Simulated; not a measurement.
# Sr2S2, PBE: a self-consistent calculation at fixed positions

Program: an electronic-structure code (development build), plane waves with its own PAW datasets. The cell is strained, with displaced atoms. It was generated, and needn't be a real material.

## Input

Lengths are in Å, energies in eV and positions fractional. Keys for the starting density, mixing and convergence are left out.

```yaml
crystal:
  lattice:
    - [-3.03146, -0.028925, 2.963181]
    - [3.081125, -0.032831, 3.012846]
    - [-0.003906, 6.19321, -0.061756]
  atoms:
    - { symbol: Sr, position: [0.035187, 0.959771, 0.990861] }
    - { symbol: Sr, position: [0.455586, 0.48668, 0.493505] }
    - { symbol: S, position: [0.997186, 0.028118, 0.487516] }
    - { symbol: S, position: [0.478237, 0.504161, 0.983568] }
kpoints:
  mp_grid: { grid: [4, 4, 3], shift: [0.0, 0.0, 0.5] }
magnetization:
  spin_polarized: false
scf:
  occupations: { method: fermi_dirac }
  lower_state_search: "off"
hamiltonian:
  pseudopotentials: { kind: paw }
  xc: pbe
basis:
  ecutwfc: 420
```

## Result

- Free energy: -8900.9266 eV per cell, -2225.2317 eV per atom (its zero depends on the PAW datasets)
- Energy extrapolated to zero smearing: -8900.9266 eV per cell
- Valence electrons: 32
- k-points at the start of the run: 26
- Spin: not polarised

Electrons near each atom are the smooth valence density's integral over a sphere (radii in Å: Sr 1.40, S 1.32). The spheres may overlap, only waves up to 11 Å⁻¹ are summed, and the values aren't ionic charges.

| Atom | Electrons |
|---|---|
| Sr 1 | 8.05 |
| Sr 2 | 8.04 |
| S 3 | 5.36 |
| S 4 | 5.37 |

Long-wave Fourier components of the smooth valence density, as the integral over the cell of the density times exp(-iG·r), in electrons:

| h k l | d, Å | Re | Im |
|---|---|---|---|
| 0 0 1 | 6.192 | -0.02 | 0.26 |
| 0 1 0 | 4.308 | -0.25 | 0.44 |
| 1 0 0 | 4.238 | 0.13 | -3.69 |
| 0 1 -1 | 3.562 | 4.11 | 2.68 |
| 1 0 -1 | 3.520 | 3.72 | -0.12 |
| 0 1 1 | 3.511 | 3.79 | 2.44 |
| 1 0 1 | 3.475 | 3.84 | -0.32 |
| 0 0 2 | 3.096 | 15.3 | 2.00 |
| 1 -1 0 | 3.056 | 14.4 | -0.21 |
| 1 1 0 | 2.987 | 14.3 | 1.62 |
| 1 -1 1 | 2.741 | -0.25 | -2.63 |
| 1 -1 -1 | 2.739 | -0.52 | -2.82 |
| 1 1 -1 | 2.712 | 0.29 | -0.83 |
| 1 1 1 | 2.669 | 0.28 | -0.56 |

This state isn't known to be the ground state.
